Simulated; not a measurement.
# HBr, r2SCAN with spin-orbit coupling: a self-consistent calculation at fixed positions

Program: an electronic-structure code (development build), plane waves with its own PAW datasets. The cell matches entry 1010386 of the Crystallography Open Database, at 1.001 times its volume per atom.

## Input

Lengths are in Å, energies in eV and positions fractional. Keys for the starting density, mixing and convergence are left out.

```yaml
crystal:
  lattice:
    - [-2.778283, 2.820795, 0.0]
    - [2.778283, 0.0, 3.032355]
    - [2.778283, 2.820795, 0.0]
  atoms:
    - { symbol: H, position: [0.0, 0.0, 0.0] }
    - { symbol: Br, position: [0.5, 0.0, 0.5] }
kpoints:
  mp_grid: { grid: [5, 6, 5], shift: [0.0, 0.5, 0.0] }
magnetization:
  noncollinear: true
  spin_orbit: true
scf:
  occupations: { method: fermi_dirac, width: 0.0206 }
hamiltonian:
  pseudopotentials: { kind: paw_fr }
  xc: r2scan
basis:
  ecutwfc: 500
```

## Result

- Free energy: -2802.8361 eV per cell, -1401.4180 eV per atom (its zero depends on the PAW datasets)
- Energy extrapolated to zero smearing: -2802.8353 eV per cell
- Valence electrons: 8
- k-points at the start of the run: 45
- Spin: spinor wavefunctions, with every site's spin moment under 0.01 μB

Electrons near each atom are the smooth valence density's integral over a sphere (radii in Å: H 0.66, Br 1.40). The spheres may overlap, only waves up to 11 Å⁻¹ are summed, and the values aren't ionic charges.

| Atom | Electrons |
|---|---|
| H 1 | 0.32 |
| Br 2 | 5.80 |

Long-wave Fourier components of the smooth valence density, as its integral over the cell times exp(-iG·r), in electrons:

| h k l | d, Å | Re | Im |
|---|---|---|---|
| 0 0 1 | 3.315 | -2.82 | 0.00 |
| 0 1 1 | 3.315 | -2.82 | 0.00 |
| 1 0 0 | 3.315 | -2.82 | 0.00 |
| 1 -1 0 | 3.315 | -2.82 | 0.00 |
| 0 1 0 | 3.032 | 3.25 | 0.00 |
| 1 0 1 | 2.821 | 2.87 | 0.00 |
| 1 -1 -1 | 2.778 | 2.79 | 0.00 |
| 1 1 1 | 2.065 | 1.12 | 0.00 |
| 1 -1 1 | 2.065 | 1.12 | 0.00 |
| 1 0 -1 | 2.049 | 1.09 | 0.00 |
| 1 -2 -1 | 2.049 | 1.09 | 0.00 |
| 0 1 2 | 1.979 | 0.94 | 0.00 |
| 2 -1 0 | 1.979 | 0.94 | 0.00 |
| 0 1 -1 | 1.800 | -0.15 | 0.00 |

A later search on this cell and these settings reached a state 20 meV per atom lower, so the state above isn't the ground state.
